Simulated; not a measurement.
# Dy2Br12Li2Rb4, PBE +U: a self-consistent calculation at fixed positions

Program: an electronic-structure code (development build), plane waves with its own PAW datasets. The cell is strained, with displaced atoms. It was generated, and needn't be a real material.

## Input

Lengths are in Å, energies in eV and positions fractional. Keys for the starting density, mixing and convergence are left out.

```yaml
crystal:
  lattice:
    - [-3.721555, 11.140999, 5.368572]
    - [7.434869, -0.025008, 0.046606]
    - [3.671539, 3.663976, -5.299442]
  atoms:
    - { symbol: Dy, position: [0.991516, 0.998444, 0.977198], spin: 5.0 }
    - { symbol: Dy, position: [0.509949, 0.033579, 0.517933], spin: -5.0 }
    - { symbol: Br, position: [0.107332, 0.313393, 0.596459] }
    - { symbol: Br, position: [0.643492, 0.267417, 0.115078] }
    - { symbol: Br, position: [0.364027, 0.721906, 0.863988] }
    - { symbol: Br, position: [0.881766, 0.75621, 0.378186] }
    - { symbol: Li, position: [0.244237, 0.460934, 0.269799] }
    - { symbol: Li, position: [0.756421, 0.546442, 0.701074] }
    - { symbol: Br, position: [0.136614, 0.247528, 0.110138] }
    - { symbol: Br, position: [0.637935, 0.277001, 0.629968] }
    - { symbol: Br, position: [0.108558, 0.779472, 0.117187] }
    - { symbol: Br, position: [0.633761, 0.768644, 0.592636] }
    - { symbol: Br, position: [0.350142, 0.759719, 0.38521] }
    - { symbol: Br, position: [0.889183, 0.749827, 0.852022] }
    - { symbol: Br, position: [0.326105, 0.189984, 0.413422] }
    - { symbol: Br, position: [0.875553, 0.251384, 0.907958] }
    - { symbol: Rb, position: [0.383686, 0.254098, 0.818912] }
    - { symbol: Rb, position: [0.894609, 0.224262, 0.363344] }
    - { symbol: Rb, position: [0.136945, 0.698648, 0.666701] }
    - { symbol: Rb, position: [0.608036, 0.770331, 0.071386] }
kpoints:
  mp_grid: { grid: [2, 3, 3], shift: [0.5, 0.5, 0.0] }
magnetization:
  spin_polarized: true
scf:
  occupations: { method: fermi_dirac, width: 0.0126 }
hamiltonian:
  pseudopotentials: { kind: paw }
  xc: pbe
  hubbard:
    projectors: all-electron-ortho-atomic
    sites: [{ species: Dy, l: f, u_eff: 6.49 }]
basis:
  ecutwfc: 420
```

## Result

- Free energy: -68118.4292 eV per cell, -3405.9215 eV per atom (its zero depends on the PAW datasets)
- Energy extrapolated to zero smearing: -68118.4292 eV per cell
- Valence electrons: 166
- k-points at the start of the run: 9
- Spin: collinear
- Total spin moment of the cell: about 0.0 μB

Electrons near each atom are the smooth valence density's integral over a sphere (radii in Å: Dy 1.40, Br 1.40, Li 1.40, Rb 1.40). The spheres may overlap, only waves up to 11 Å⁻¹ are summed, and the values aren't ionic charges. The spin moments are the program's own, from other spheres that don't overlap.

| Atom | Electrons | Spin moment, μB |
|---|---|---|
| Dy 1 | 18.07 | 4.93 |
| Dy 2 | 17.74 | -4.96 |
| Br 3 | 6.20 | 0.00 |
| Br 4 | 6.11 | 0.01 |
| Br 5 | 6.16 | 0.01 |
| Br 6 | 6.18 | 0.00 |
| Li 7 | 2.80 | 0.00 |
| Li 8 | 2.91 | 0.00 |
| Br 9 | 6.19 | 0.00 |
| Br 10 | 6.22 | 0.01 |
| Br 11 | 6.28 | 0.00 |
| Br 12 | 6.16 | 0.01 |
| Br 13 | 6.12 | 0.00 |
| Br 14 | 6.24 | -0.01 |
| Br 15 | 6.17 | 0.01 |
| Br 16 | 6.21 | 0.00 |
| Rb 17 | 7.44 | 0.00 |
| Rb 18 | 7.46 | 0.00 |
| Rb 19 | 7.49 | 0.00 |
| Rb 20 | 7.44 | 0.00 |

Long-wave Fourier components of the smooth valence density, as its integral over the cell times exp(-iG·r), in electrons:

| h k l | d, Å | Re | Im |
|---|---|---|---|
| 1 0 0 | 12.221 | 4.92 | -0.39 |
| 0 0 1 | 6.393 | -1.74 | 9.11 |
| 1 -1 0 | 6.372 | -1.87 | 1.61 |
| 0 1 1 | 6.301 | -1.09 | 2.28 |
| 0 1 0 | 6.138 | 28.7 | -2.90 |
| 2 0 0 | 6.111 | 26.7 | -1.12 |
| 1 -1 -1 | 6.066 | 26.8 | 4.32 |
| 1 0 1 | 6.057 | 30.3 | -0.90 |
| 1 0 -1 | 5.340 | 31.9 | 6.21 |
| 2 -1 0 | 5.263 | 32.9 | 5.95 |
| 1 1 1 | 5.228 | 30.6 | -5.40 |
| 1 1 0 | 4.888 | -1.18 | 5.57 |
| 2 -1 -1 | 4.847 | 4.13 | -11.6 |
| 2 0 1 | 4.798 | 4.00 | 4.84 |

This state isn't known to be the ground state. An open f shell has many self-consistent states, and a run often ends in a higher one.
